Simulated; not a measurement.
# F6Cs2PbK, PBEsol: a self-consistent calculation at fixed positions

Program: an electronic-structure code (development build), plane waves with its own PAW datasets. The cell is a known structure type with other elements put in, at an estimated volume. It was generated, and needn't be a real material.

## Input

Lengths are in Å, energies in eV and positions fractional. Keys for the starting density, mixing and convergence are left out.

```yaml
crystal:
  lattice:
    - [0.0, 6.216698, 0.0]
    - [6.216698, 0.0, 0.0]
    - [3.108349, 3.108349, -4.556984]
  atoms:
    - { symbol: F, position: [0.218, 0.218, 0.564] }
    - { symbol: F, position: [0.782, 0.782, 0.436] }
    - { symbol: F, position: [0.21, 0.21, 0.0] }
    - { symbol: F, position: [0.21, 0.79, 0.0] }
    - { symbol: F, position: [0.79, 0.79, 0.0] }
    - { symbol: F, position: [0.79, 0.21, 0.0] }
    - { symbol: Cs, position: [0.25, 0.75, 0.5] }
    - { symbol: Cs, position: [0.75, 0.25, 0.5] }
    - { symbol: Pb, position: [0.0, 0.0, 0.0] }
    - { symbol: K, position: [0.5, 0.5, 0.0] }
kpoints:
  mp_grid: { grid: [4, 4, 4], shift: [0.0, 0.0, 0.5] }
magnetization:
  spin_polarized: false
scf:
  occupations: { method: fermi_dirac, width: 0.0651 }
  lower_state_search: "off"
hamiltonian:
  pseudopotentials: { kind: paw }
  xc: pbesol
total_charge: -1
basis:
  ecutwfc: 420
```

## Result

- Free energy: -29235.4590 eV per cell, -2923.5459 eV per atom (its zero depends on the PAW datasets)
- Energy extrapolated to zero smearing: -29235.4495 eV per cell
- Valence electrons: 84
- k-points at the start of the run: 11
- Spin: not polarised

Electrons near each atom are the smooth valence density's integral over a sphere (radii in Å: F 0.96, Cs 1.40, Pb 1.40, K 1.40). The spheres may overlap, only waves up to 11 Å⁻¹ are summed, and the values aren't ionic charges.

| Atom | Electrons |
|---|---|
| F 1 | 6.78 |
| F 2 | 6.78 |
| F 3 | 6.85 |
| F 4 | 6.85 |
| F 5 | 6.85 |
| F 6 | 6.85 |
| Cs 7 | 6.75 |
| Cs 8 | 6.75 |
| Pb 9 | 14.00 |
| K 10 | 7.97 |

Long-wave Fourier components of the smooth valence density, as its integral over the cell times exp(-iG·r), in electrons:

| h k l | d, Å | Re | Im |
|---|---|---|---|
| 0 1 0 | 5.136 | 12.9 | 0.00 |
| 0 1 1 | 5.136 | 12.9 | 0.00 |
| 1 0 0 | 5.136 | 12.9 | 0.00 |
| 1 0 1 | 5.136 | 12.9 | 0.00 |
| 0 0 1 | 4.557 | 20.0 | 0.00 |
| 1 1 1 | 4.396 | 20.5 | 0.00 |
| 1 -1 0 | 4.396 | 20.5 | 0.00 |
| 1 1 0 | 3.164 | 10.7 | 0.00 |
| 1 -1 1 | 3.164 | 10.7 | 0.00 |
| 1 -1 -1 | 3.164 | 10.7 | 0.00 |
| 1 1 2 | 3.164 | 10.7 | 0.00 |
| 0 2 1 | 3.108 | 10.9 | 0.00 |
| 2 0 1 | 3.108 | 10.9 | 0.00 |
| 0 1 -1 | 2.729 | 1.44 | 0.00 |

This state isn't known to be the ground state.
